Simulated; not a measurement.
# BaDy2CoO5, PBE +U: a self-consistent calculation at fixed positions

Program: an electronic-structure code (development build), plane waves with its own PAW datasets. The cell matches entry 2002135 of the Crystallography Open Database, at 1.036 times its volume per atom.

## Input

Lengths are in Å, energies in eV and positions fractional. Keys for the starting density, mixing and convergence are left out.

```yaml
crystal:
  lattice:
    - [0.0, 5.865946, 0.0]
    - [3.799004, 0.0, 0.0]
    - [1.899502, 2.932973, -5.824465]
  atoms:
    - { symbol: Ba, position: [0.0, 0.0, 0.0] }
    - { symbol: Dy, position: [0.7036, 0.2036, 0.5928] }
    - { symbol: Dy, position: [0.2964, 0.7964, 0.4072] }
    - { symbol: Co, position: [0.5, 0.5, 0.0] }
    - { symbol: O, position: [0.5, 0.0, 0.0] }
    - { symbol: O, position: [0.109, 0.351, 0.298] }
    - { symbol: O, position: [0.593, 0.351, 0.298] }
    - { symbol: O, position: [0.891, 0.649, 0.702] }
    - { symbol: O, position: [0.407, 0.649, 0.702] }
kpoints:
  mp_grid: { grid: [4, 5, 3], shift: [0.0, 0.0, 0.0] }
magnetization:
  spin_polarized: false
scf:
  occupations: { method: gaussian, width: 0.0444 }
hamiltonian:
  pseudopotentials: { kind: paw }
  xc: pbe
  hubbard:
    projectors: all-electron-ortho-atomic
    sites:
      - { species: Co, l: d, u_eff: 3.87 }
      - { species: Dy, l: f, u_eff: 4.79 }
basis:
  ecutwfc: 420
```

## Result

- Free energy: -35119.3027 eV per cell, -3902.1447 eV per atom (its zero depends on the PAW datasets)
- Energy extrapolated to zero smearing: -35119.2929 eV per cell
- Valence electrons: 97
- k-points at the start of the run: 31
- Spin: not polarised

Electrons near each atom are the smooth valence density's integral over a sphere (radii in Å: Ba 1.40, Dy 1.40, Co 1.39, O 0.95). The spheres may overlap, only waves up to 11 Å⁻¹ are summed, and the values aren't ionic charges.

| Atom | Electrons |
|---|---|
| Ba 1 | 7.36 |
| Dy 2 | 17.98 |
| Dy 3 | 17.98 |
| Co 4 | 16.82 |
| O 5 | 5.75 |
| O 6 | 5.62 |
| O 7 | 5.62 |
| O 8 | 5.62 |
| O 9 | 5.62 |

Eigenvalues of the Hubbard occupation matrices (for one spin):

- Dy 2 4f: 0.01 0.01 0.70 0.99 1.00 1.00 1.00
- Dy 3 4f: 0.01 0.01 0.70 0.99 1.00 1.00 1.00
- Co 4 3d: 0.32 0.43 0.99 0.99 1.00

Long-wave Fourier components of the smooth valence density, as the integral over the cell of the density times exp(-iG·r), in electrons:

| h k l | d, Å | Re | Im |
|---|---|---|---|
| 0 0 1 | 5.824 | -7.19 | 0.00 |
| 1 0 0 | 5.239 | -24.2 | 0.00 |
| 1 0 1 | 5.239 | -24.2 | 0.00 |
| 0 1 0 | 3.612 | -7.64 | 0.00 |
| 0 1 1 | 3.612 | -7.65 | 0.00 |
| 1 0 -1 | 3.238 | 7.70 | 0.00 |
| 1 0 2 | 3.238 | 7.70 | 0.00 |
| 1 1 1 | 3.189 | -13.7 | 0.00 |
| 1 -1 0 | 3.189 | -13.6 | 0.00 |
| 2 0 1 | 2.933 | 27.1 | 0.00 |
| 0 0 2 | 2.912 | 15.0 | 0.00 |
| 1 1 0 | 2.797 | 30.6 | 0.00 |
| 1 1 2 | 2.797 | 30.6 | 0.00 |
| 1 -1 1 | 2.797 | 30.6 | 0.00 |

This state isn't known to be the ground state. Spin polarisation was switched off, and a magnetic state may lie much lower.
